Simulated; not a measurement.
# SnAuMg, r2SCAN with spin-orbit coupling: a self-consistent calculation at fixed positions

Program: an electronic-structure code (development build), plane waves with its own PAW datasets. The cell matches entry 7209392 of the Crystallography Open Database, at 0.988 times its volume per atom.

## Input

Lengths are in Å, energies in eV and positions fractional. Keys for the starting density, mixing and convergence are left out.

```yaml
crystal:
  lattice:
    - [0.0, 3.191793, 3.191793]
    - [3.191793, 0.0, 3.191793]
    - [3.191793, 3.191793, 0.0]
  atoms:
    - { symbol: Sn, position: [0.0, 0.0, 0.0] }
    - { symbol: Au, position: [0.25, 0.25, 0.25] }
    - { symbol: Mg, position: [0.5, 0.5, 0.5] }
kpoints:
  mp_grid: { grid: [5, 5, 5], shift: [0.0, 0.0, 0.0] }
magnetization:
  noncollinear: true
  spin_orbit: true
scf:
  occupations: { method: cold, width: 0.0153 }
hamiltonian:
  pseudopotentials: { kind: paw_fr }
  xc: r2scan
basis:
  ecutwfc: 500
```

## Result

- Free energy: -21094.8310 eV per cell, -7031.6103 eV per atom (its zero depends on the PAW datasets)
- Energy extrapolated to zero smearing: -21094.8309 eV per cell
- Valence electrons: 43
- k-points at the start of the run: 10
- Spin: spinor wavefunctions, with every site's spin moment under 0.01 μB

Electrons near each atom are the smooth valence density's integral over a sphere (radii in Å: Sn 1.40, Au 1.40, Mg 1.40). The spheres may overlap, only waves up to 11 Å⁻¹ are summed, and the values aren't ionic charges.

| Atom | Electrons |
|---|---|
| Sn 1 | 12.33 |
| Au 2 | 18.08 |
| Mg 3 | 8.96 |

Long-wave Fourier components of the smooth valence density, as its integral over the cell times exp(-iG·r), in electrons:

| h k l | d, Å | Re | Im |
|---|---|---|---|
| 0 1 0 | 3.686 | 1.84 | -13.7 |
| 1 0 0 | 3.686 | 1.84 | -13.7 |
| 1 1 1 | 3.686 | 1.84 | 13.7 |
| 0 0 1 | 3.686 | 1.84 | -13.7 |
| 0 1 1 | 3.192 | 3.49 | 0.00 |
| 1 0 1 | 3.192 | 3.49 | 0.00 |
| 1 1 0 | 3.192 | 3.49 | 0.00 |
| 1 -1 0 | 2.257 | 20.6 | 0.00 |
| 0 1 -1 | 2.257 | 20.6 | 0.00 |
| 1 0 -1 | 2.257 | 20.6 | 0.00 |
| 1 1 2 | 2.257 | 20.6 | 0.00 |
| 1 2 1 | 2.257 | 20.6 | 0.00 |
| 2 1 1 | 2.257 | 20.6 | 0.00 |
| 0 1 2 | 1.925 | -0.67 | 6.45 |

This state isn't known to be the ground state.
